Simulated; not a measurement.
# Pd2Se2, r2SCAN: a self-consistent calculation at fixed positions

Program: an electronic-structure code (development build), plane waves with its own PAW datasets. The cell is a known structure type with other elements put in, then strained and with its atoms displaced. It was generated, and needn't be a real material.

## Input

Lengths are in Å, energies in eV and positions fractional. Keys for the starting density, mixing and convergence are left out.

```yaml
crystal:
  lattice:
    - [4.231796, -0.001425, 0.125132]
    - [-2.117132, 3.536382, -0.081557]
    - [0.201852, -0.035374, 6.771318]
  atoms:
    - { symbol: Pd, position: [0.33178, 0.671392, 0.990953] }
    - { symbol: Pd, position: [0.664025, 0.348119, 0.500436] }
    - { symbol: Se, position: [0.357756, 0.664217, 0.367239] }
    - { symbol: Se, position: [0.700656, 0.366959, 0.889974] }
kpoints:
  mp_grid: { grid: [5, 5, 3], shift: [0.5, 0.0, 0.5] }
magnetization:
  spin_polarized: false
scf:
  occupations: { method: fermi_dirac }
  lower_state_search: "off"
hamiltonian:
  pseudopotentials: { kind: paw }
  xc: r2scan
basis:
  ecutwfc: 500
```

## Result

- Free energy: -24927.8131 eV per cell, -6231.9533 eV per atom (its zero depends on the PAW datasets)
- Energy extrapolated to zero smearing: -24927.7374 eV per cell
- Valence electrons: 68
- k-points at the start of the run: 38
- Spin: not polarised

Electrons near each atom are the smooth valence density's integral over a sphere (radii in Å: Pd 1.40, Se 1.40). The spheres may overlap, only waves up to 11 Å⁻¹ are summed, and the values aren't ionic charges.

| Atom | Electrons |
|---|---|
| Pd 1 | 17.25 |
| Pd 2 | 17.14 |
| Se 3 | 14.97 |
| Se 4 | 15.04 |

Long-wave Fourier components of the smooth valence density, as the integral over the cell of the density times exp(-iG·r), in electrons:

| h k l | d, Å | Re | Im |
|---|---|---|---|
| 0 0 1 | 6.762 | 1.41 | -0.54 |
| 1 -1 0 | 3.628 | -22.6 | -0.08 |
| 1 0 0 | 3.627 | -24.5 | 1.93 |
| 0 1 0 | 3.535 | -27.7 | 2.19 |
| 0 0 2 | 3.381 | 26.2 | 24.3 |
| 1 -1 1 | 3.275 | 10.3 | 5.89 |
| 1 0 1 | 3.259 | -10.5 | -4.28 |
| 0 1 -1 | 3.147 | -12.4 | 8.48 |
| 1 0 -1 | 3.138 | 15.0 | -9.40 |
| 1 -1 -1 | 3.124 | -16.5 | 7.77 |
| 0 1 1 | 3.120 | 11.1 | 6.68 |
| 1 -1 2 | 2.546 | -11.7 | -11.8 |
| 1 0 2 | 2.531 | -10.5 | -7.03 |
| 0 1 -2 | 2.457 | -8.70 | 9.91 |

This state isn't known to be the ground state.
